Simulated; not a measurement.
# Rh6CaAs4, PBE: a self-consistent calculation at fixed positions

Program: an electronic-structure code (development build), plane waves with its own PAW datasets. The cell is strained, with displaced atoms. It was generated, and needn't be a real material.

## Input

Lengths are in Å, energies in eV and positions fractional. Keys for the starting density, mixing and convergence are left out.

```yaml
crystal:
  lattice:
    - [6.949505, -0.042967, -0.018271]
    - [-3.511963, 6.512576, -0.047704]
    - [-0.009527, -0.034225, 3.826042]
  atoms:
    - { symbol: Rh, position: [0.511018, 0.434844, 0.988567] }
    - { symbol: Rh, position: [0.949295, 0.479462, 0.001259] }
    - { symbol: Rh, position: [0.533877, 0.079688, 0.990016] }
    - { symbol: Ca, position: [0.010097, 0.995079, 0.00451] }
    - { symbol: As, position: [0.815586, 0.202765, 0.513015] }
    - { symbol: As, position: [0.380851, 0.211311, 0.432746] }
    - { symbol: As, position: [0.809394, 0.593785, 0.534796] }
    - { symbol: As, position: [0.303149, 0.654953, 0.976402] }
    - { symbol: Rh, position: [0.183316, 0.794743, 0.517759] }
    - { symbol: Rh, position: [0.62372, 0.832688, 0.560701] }
    - { symbol: Rh, position: [0.216455, 0.405964, 0.490597] }
kpoints:
  mp_grid: { grid: [3, 3, 5], shift: [0.5, 0.0, 0.5] }
magnetization:
  spin_polarized: false
scf:
  occupations: { method: fermi_dirac }
  lower_state_search: "off"
hamiltonian:
  pseudopotentials: { kind: paw }
  xc: pbe
basis:
  ecutwfc: 420
```

## Result

- Free energy: -59663.2328 eV per cell, -5423.9303 eV per atom (its zero depends on the PAW datasets)
- Energy extrapolated to zero smearing: -59663.1461 eV per cell
- Valence electrons: 172
- k-points at the start of the run: 23
- Spin: not polarised

Electrons near each atom are the smooth valence density's integral over a sphere (radii in Å: Rh 1.40, Ca 1.40, As 1.40). The spheres may overlap, only waves up to 11 Å⁻¹ are summed, and the values aren't ionic charges.

| Atom | Electrons |
|---|---|
| Rh 1 | 16.56 |
| Rh 2 | 16.73 |
| Rh 3 | 16.37 |
| Ca 4 | 8.58 |
| As 5 | 14.41 |
| As 6 | 14.76 |
| As 7 | 14.52 |
| As 8 | 14.81 |
| Rh 9 | 16.54 |
| Rh 10 | 16.30 |
| Rh 11 | 16.66 |

Long-wave Fourier components of the smooth valence density, as its integral over the cell times exp(-iG·r), in electrons:

| h k l | d, Å | Re | Im |
|---|---|---|---|
| 0 1 0 | 6.490 | -19.7 | -3.03 |
| 1 -1 0 | 6.157 | -18.4 | -1.31 |
| 1 0 0 | 6.096 | -12.5 | -6.53 |
| 0 0 1 | 3.826 | -14.1 | 7.25 |
| 1 -2 0 | 3.693 | -1.78 | 9.09 |
| 1 1 0 | 3.653 | -7.55 | 15.1 |
| 2 -1 0 | 3.474 | -10.9 | -2.37 |
| 0 1 -1 | 3.321 | 3.14 | -2.22 |
| 0 1 1 | 3.270 | -18.2 | -3.57 |
| 1 0 -1 | 3.259 | -2.46 | -1.45 |
| 1 -1 1 | 3.255 | -15.0 | -8.16 |
| 0 2 0 | 3.245 | 1.89 | -1.74 |
| 1 -1 -1 | 3.244 | -4.02 | -1.39 |
| 1 0 1 | 3.222 | -16.5 | -2.58 |

This state isn't known to be the ground state.
